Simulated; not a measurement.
# I3RbY, r2SCAN: a self-consistent calculation at fixed positions

Program: an electronic-structure code (development build), plane waves with its own PAW datasets. The cell is a known structure type with other elements put in, then strained and with its atoms displaced. It was generated, and needn't be a real material.

## Input

Lengths are in Å, energies in eV and positions fractional. Keys for the starting density, mixing and convergence are left out.

```yaml
crystal:
  lattice:
    - [5.557615, 0.018408, 0.001248]
    - [0.018408, 5.630311, -0.043857]
    - [0.001248, -0.043857, 5.56001]
  atoms:
    - { symbol: I, position: [0.026553, 0.507504, 0.504207] }
    - { symbol: I, position: [0.544388, 0.061746, 0.521853] }
    - { symbol: I, position: [0.437872, 0.488352, 0.056175] }
    - { symbol: Rb, position: [0.997666, 0.943371, 0.967476] }
    - { symbol: "Y", position: [0.52639, 0.555505, 0.492394] }
kpoints:
  mp_grid: { grid: [3, 3, 3], shift: [0.5, 0.0, 0.5] }
magnetization:
  spin_polarized: false
scf:
  occupations: { method: cold, width: 0.1315 }
  lower_state_search: "off"
hamiltonian:
  pseudopotentials: { kind: paw }
  xc: r2scan
basis:
  ecutwfc: 500
```

## Result

- Free energy: -29726.5074 eV per cell, -5945.3015 eV per atom (its zero depends on the PAW datasets)
- Energy extrapolated to zero smearing: -29726.5037 eV per cell
- Valence electrons: 71
- k-points at the start of the run: 14
- Spin: not polarised

Electrons near each atom are the smooth valence density's integral over a sphere (radii in Å: I 1.40, Rb 1.40, Y 1.40). The spheres may overlap, only waves up to 11 Å⁻¹ are summed, and the values aren't ionic charges.

| Atom | Electrons |
|---|---|
| I 1 | 15.30 |
| I 2 | 15.27 |
| I 3 | 15.34 |
| Rb 4 | 7.46 |
| Y 5 | 9.31 |

Long-wave Fourier components of the smooth valence density, as its integral over the cell times exp(-iG·r), in electrons:

| h k l | d, Å | Re | Im |
|---|---|---|---|
| 0 1 0 | 5.630 | -17.1 | -0.49 |
| 0 0 1 | 5.559 | -17.0 | -1.64 |
| 1 0 0 | 5.558 | -14.5 | -2.39 |
| 0 1 -1 | 3.987 | 0.91 | -4.19 |
| 1 1 0 | 3.968 | 0.39 | 14.4 |
| 1 -1 0 | 3.942 | -0.93 | 3.37 |
| 1 0 1 | 3.932 | -1.02 | -2.64 |
| 1 0 -1 | 3.929 | 2.96 | -10.9 |
| 0 1 1 | 3.925 | 0.93 | 9.59 |
| 1 1 -1 | 3.246 | 27.0 | 4.26 |
| 1 -1 1 | 3.233 | 31.2 | -4.23 |
| 1 1 1 | 3.214 | 27.2 | -4.17 |
| 1 -1 -1 | 3.199 | 27.6 | 5.22 |
| 0 2 0 | 2.815 | 32.5 | -6.84 |

This state isn't known to be the ground state.
